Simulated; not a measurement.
# Ca3V2O8, a composed functional: a self-consistent calculation at fixed positions

Program: an electronic-structure code (development build), plane waves with its own PAW datasets. The cell is disordered. It was generated, and needn't be a real material.

## Input

Lengths are in Å, energies in eV and positions fractional. Keys for the starting density, mixing and convergence are left out.

```yaml
crystal:
  lattice:
    - [5.571626, -0.037532, 0.197574]
    - [0.195475, 5.414031, 0.696564]
    - [-0.529283, 0.124165, 5.665639]
  atoms:
    - { symbol: Ca, position: [0.406122, 0.887837, 0.057517] }
    - { symbol: Ca, position: [0.460042, 0.096819, 0.530535] }
    - { symbol: Ca, position: [0.680052, 0.371384, 0.922214] }
    - { symbol: V, position: [0.12764, 0.458927, 0.241461] }
    - { symbol: V, position: [0.904183, 0.80521, 0.487174] }
    - { symbol: O, position: [0.608795, 0.487662, 0.310691] }
    - { symbol: O, position: [0.800309, 0.702351, 0.124902] }
    - { symbol: O, position: [0.177457, 0.401391, 0.719578] }
    - { symbol: O, position: [0.395266, 0.61491, 0.494369] }
    - { symbol: O, position: [0.082858, 0.70741, 0.855573] }
    - { symbol: O, position: [0.098243, 0.026229, 0.742527] }
    - { symbol: O, position: [0.092865, 0.209248, 0.962368] }
    - { symbol: O, position: [0.941177, 0.97288, 0.101964] }
kpoints:
  mp_grid: { grid: [3, 4, 3], shift: [0.5, 0.0, 0.0] }
magnetization:
  spin_polarized: false
scf:
  occupations: { method: fermi_dirac }
  lower_state_search: "off"
hamiltonian:
  pseudopotentials: { kind: paw }
  xc: { exchange: r2scan, correlation: pbe }
basis:
  ecutwfc: 500
```

## Result

- Free energy: -15825.8004 eV per cell, -1217.3693 eV per atom (its zero depends on the PAW datasets)
- Energy extrapolated to zero smearing: -15825.6106 eV per cell
- Valence electrons: 104
- k-points at the start of the run: 19
- Spin: not polarised

Electrons near each atom are the smooth valence density's integral over a sphere (radii in Å: Ca 1.40, V 1.40, O 0.95). The spheres may overlap, only waves up to 11 Å⁻¹ are summed, and the values aren't ionic charges.

| Atom | Electrons |
|---|---|
| Ca 1 | 8.58 |
| Ca 2 | 8.58 |
| Ca 3 | 8.45 |
| V 4 | 11.81 |
| V 5 | 11.75 |
| O 6 | 5.52 |
| O 7 | 5.61 |
| O 8 | 5.46 |
| O 9 | 5.49 |
| O 10 | 5.51 |
| O 11 | 5.53 |
| O 12 | 5.62 |
| O 13 | 5.57 |

Long-wave Fourier components of the smooth valence density, as its integral over the cell times exp(-iG·r), in electrons:

| h k l | d, Å | Re | Im |
|---|---|---|---|
| 0 0 1 | 5.620 | 4.29 | -5.58 |
| 1 0 0 | 5.561 | 13.6 | -7.56 |
| 0 1 0 | 5.399 | -4.78 | 7.76 |
| 0 1 1 | 4.217 | 8.49 | 3.56 |
| 1 0 -1 | 4.084 | 0.63 | -1.30 |
| 1 1 0 | 3.959 | -5.26 | 6.58 |
| 1 0 1 | 3.833 | 14.5 | 3.84 |
| 1 -1 0 | 3.794 | 8.69 | -5.46 |
| 0 1 -1 | 3.635 | -6.09 | -14.5 |
| 1 -1 -1 | 3.383 | -12.2 | 2.70 |
| 1 1 1 | 3.337 | 5.79 | -9.20 |
| 1 1 -1 | 3.144 | 3.19 | -22.0 |
| 1 -1 1 | 2.950 | 0.26 | -0.16 |
| 0 0 2 | 2.810 | 8.87 | -1.81 |

This state isn't known to be the ground state.
